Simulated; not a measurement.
# Al2H8Na2, PBE: a self-consistent calculation at fixed positions

Program: an electronic-structure code (development build), plane waves with its own PAW datasets. The cell is strained, with displaced atoms. It was generated, and needn't be a real material.

## Input

Lengths are in Å, energies in eV and positions fractional. Keys for the starting density, mixing and convergence are left out.

```yaml
crystal:
  lattice:
    - [-0.009982, 5.060926, -0.071291]
    - [5.201794, -0.009982, -0.033828]
    - [2.634127, 2.60602, -5.773374]
  atoms:
    - { symbol: Al, position: [0.483574, 0.488419, 0.023503] }
    - { symbol: Al, position: [0.227426, 0.766701, 0.506832] }
    - { symbol: H, position: [0.270935, 0.907312, 0.675368] }
    - { symbol: H, position: [0.665455, 0.287516, 0.15693] }
    - { symbol: H, position: [0.017731, 0.465735, 0.660856] }
    - { symbol: H, position: [0.190877, 0.554145, 0.15313] }
    - { symbol: H, position: [0.448721, 0.336855, 0.844361] }
    - { symbol: H, position: [0.111289, 0.968618, 0.335726] }
    - { symbol: H, position: [0.760023, 0.821864, 0.807513] }
    - { symbol: H, position: [0.548086, 0.653337, 0.368] }
    - { symbol: Na, position: [0.016511, 0.995867, 0.009716] }
    - { symbol: Na, position: [0.7133, 0.245523, 0.503287] }
kpoints:
  mp_grid: { grid: [4, 4, 3], shift: [0.0, 0.0, 0.0] }
magnetization:
  spin_polarized: false
scf:
  occupations: { method: fermi_dirac }
  lower_state_search: "off"
hamiltonian:
  pseudopotentials: { kind: paw }
  xc: pbe
basis:
  ecutwfc: 420
```

## Result

- Free energy: -4175.8046 eV per cell, -347.9837 eV per atom (its zero depends on the PAW datasets)
- Energy extrapolated to zero smearing: -4175.8046 eV per cell
- Valence electrons: 32
- k-points at the start of the run: 26
- Spin: not polarised

Electrons near each atom are the smooth valence density's integral over a sphere (radii in Å: Al 1.40, H 0.66, Na 1.40). The spheres may overlap, only waves up to 11 Å⁻¹ are summed, and the values aren't ionic charges.

| Atom | Electrons |
|---|---|
| Al 1 | 2.31 |
| Al 2 | 2.45 |
| H 3 | 0.69 |
| H 4 | 0.69 |
| H 5 | 0.71 |
| H 6 | 0.73 |
| H 7 | 0.66 |
| H 8 | 0.72 |
| H 9 | 0.63 |
| H 10 | 0.66 |
| Na 11 | 8.17 |
| Na 12 | 8.19 |

Long-wave Fourier components of the smooth valence density, as the integral over the cell of the density times exp(-iG·r), in electrons:

| h k l | d, Å | Re | Im |
|---|---|---|---|
| 0 0 1 | 5.719 | -0.18 | -0.19 |
| 0 1 1 | 4.759 | 5.01 | 5.18 |
| 0 1 0 | 4.711 | 5.58 | -5.35 |
| 1 0 1 | 4.676 | 6.71 | -6.32 |
| 1 0 0 | 4.579 | 4.24 | 4.29 |
| 1 -1 0 | 3.634 | 0.20 | -3.23 |
| 1 1 1 | 3.619 | -0.25 | -2.68 |
| 1 1 2 | 3.100 | 14.6 | 0.15 |
| 0 1 2 | 3.095 | 5.15 | -5.99 |
| 1 0 2 | 3.087 | 3.73 | 3.46 |
| 1 -1 1 | 3.083 | 14.5 | 0.05 |
| 0 1 -1 | 3.056 | 5.37 | 5.29 |
| 1 -1 -1 | 3.052 | 13.8 | 1.17 |
| 1 1 0 | 3.018 | 14.6 | 1.56 |

This state isn't known to be the ground state.
